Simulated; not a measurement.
# GaTiCo2, PBE: a self-consistent calculation at fixed positions

Program: an electronic-structure code (development build), plane waves with its own PAW datasets. The cell is strained, with displaced atoms. It was generated, and needn't be a real material.

## Input

Lengths are in Å, energies in eV and positions fractional. Keys for the starting density, mixing and convergence are left out.

```yaml
crystal:
  lattice:
    - [0.003653, 2.868689, 2.91593]
    - [2.936765, -0.011124, 2.930706]
    - [2.949155, 2.895856, -0.023514]
  atoms:
    - { symbol: Ga, position: [0.992677, 0.999946, 0.000763] }
    - { symbol: Ti, position: [0.487027, 0.526374, 0.489201] }
    - { symbol: Co, position: [0.249035, 0.255504, 0.251907] }
    - { symbol: Co, position: [0.733293, 0.733889, 0.753729] }
kpoints:
  mp_grid: { grid: [5, 5, 5], shift: [0.0, 0.0, 0.5] }
magnetization:
  spin_polarized: false
scf:
  occupations: { method: fermi_dirac }
  lower_state_search: "off"
hamiltonian:
  pseudopotentials: { kind: paw }
  xc: pbe
basis:
  ecutwfc: 420
```

## Result

- Free energy: -16536.9550 eV per cell, -4134.2388 eV per atom (its zero depends on the PAW datasets)
- Energy extrapolated to zero smearing: -16536.8924 eV per cell
- Valence electrons: 59
- k-points at the start of the run: 63
- Spin: not polarised

Electrons near each atom are the smooth valence density's integral over a sphere (radii in Å: Ga 1.40, Ti 1.40, Co 1.39). The spheres may overlap, only waves up to 11 Å⁻¹ are summed, and the values aren't ionic charges.

| Atom | Electrons |
|---|---|
| Ga 1 | 12.56 |
| Ti 2 | 11.30 |
| Co 3 | 16.99 |
| Co 4 | 16.99 |

Long-wave Fourier components of the smooth valence density, as the integral over the cell of the density times exp(-iG·r), in electrons:

| h k l | d, Å | Re | Im |
|---|---|---|---|
| 0 0 1 | 3.397 | 1.87 | -0.60 |
| 0 1 0 | 3.378 | -0.02 | 1.27 |
| 1 1 1 | 3.361 | 4.69 | 0.75 |
| 1 0 0 | 3.355 | 0.39 | -0.28 |
| 0 1 1 | 2.941 | -8.81 | -1.15 |
| 1 1 0 | 2.935 | -8.58 | -2.41 |
| 1 0 1 | 2.888 | -8.83 | 0.49 |
| 1 0 -1 | 2.080 | 31.8 | 1.87 |
| 1 2 1 | 2.074 | 31.3 | 1.42 |
| 0 1 -1 | 2.072 | 31.6 | -0.12 |
| 1 1 2 | 2.066 | 31.5 | 1.56 |
| 1 -1 0 | 2.055 | 31.4 | 1.97 |
| 2 1 1 | 2.045 | 30.9 | 3.36 |
| 0 1 2 | 1.776 | 3.21 | 0.08 |

This state isn't known to be the ground state. Spin polarisation was switched off, and a magnetic state may lie much lower.
